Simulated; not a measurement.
# Ga2SiMn3Dy3, PBE: a self-consistent calculation at fixed positions

Program: an electronic-structure code (development build), plane waves with its own PAW datasets. The cell is strained, with displaced atoms. It was generated, and needn't be a real material.

## Input

Lengths are in Å, energies in eV and positions fractional. Keys for the starting density, mixing and convergence are left out.

```yaml
crystal:
  lattice:
    - [7.004849, -0.072247, -0.014038]
    - [-3.564992, 6.068715, -0.030518]
    - [-0.008571, -0.026462, 4.221859]
  atoms:
    - { symbol: Ga, position: [0.330988, 0.681665, 0.042301] }
    - { symbol: Ga, position: [0.659942, 0.351518, 0.019307] }
    - { symbol: Si, position: [0.983752, 0.957205, 0.464268] }
    - { symbol: Mn, position: [0.263808, 0.006132, 0.977757] }
    - { symbol: Mn, position: [0.712819, 0.738142, 0.047095] }
    - { symbol: Mn, position: [0.995877, 0.248081, 0.021925] }
    - { symbol: Dy, position: [0.58738, 0.042481, 0.43784] }
    - { symbol: Dy, position: [0.456437, 0.431043, 0.507231] }
    - { symbol: Dy, position: [0.987755, 0.57207, 0.495482] }
kpoints:
  mp_grid: { grid: [3, 3, 4], shift: [0.0, 0.5, 0.0] }
magnetization:
  spin_polarized: false
scf:
  occupations: { method: fermi_dirac }
  lower_state_search: "off"
hamiltonian:
  pseudopotentials: { kind: paw }
  xc: pbe
basis:
  ecutwfc: 420
```

## Result

- Free energy: -51701.9536 eV per cell, -5744.6615 eV per atom (its zero depends on the PAW datasets)
- Energy extrapolated to zero smearing: -51700.7635 eV per cell
- Valence electrons: 135
- k-points at the start of the run: 19
- Spin: not polarised

Electrons near each atom are the smooth valence density's integral over a sphere (radii in Å: Ga 1.40, Si 1.40, Mn 1.40, Dy 1.40). The spheres may overlap, only waves up to 11 Å⁻¹ are summed, and the values aren't ionic charges.

| Atom | Electrons |
|---|---|
| Ga 1 | 12.22 |
| Ga 2 | 12.42 |
| Si 3 | 3.21 |
| Mn 4 | 14.28 |
| Mn 5 | 14.44 |
| Mn 6 | 14.13 |
| Dy 7 | 18.02 |
| Dy 8 | 18.00 |
| Dy 9 | 18.00 |

Long-wave Fourier components of the smooth valence density, as its integral over the cell times exp(-iG·r), in electrons:

| h k l | d, Å | Re | Im |
|---|---|---|---|
| 1 -1 0 | 6.112 | -10.3 | -6.63 |
| 0 1 0 | 6.031 | -11.0 | -2.82 |
| 1 0 0 | 6.003 | -14.1 | 5.77 |
| 0 0 1 | 4.222 | 9.90 | -13.9 |
| 1 -2 0 | 3.519 | -7.89 | 0.92 |
| 2 -1 0 | 3.502 | -11.1 | 6.55 |
| 0 1 -1 | 3.479 | 9.67 | 4.77 |
| 1 -1 1 | 3.478 | 16.0 | 10.6 |
| 1 0 -1 | 3.469 | 0.17 | -8.74 |
| 1 -1 -1 | 3.469 | 4.02 | 1.84 |
| 1 1 0 | 3.456 | -2.67 | -2.59 |
| 0 1 1 | 3.438 | 14.3 | 0.62 |
| 1 0 1 | 3.437 | 13.4 | -0.42 |
| 2 -2 0 | 3.056 | 9.74 | 1.34 |

This state isn't known to be the ground state.
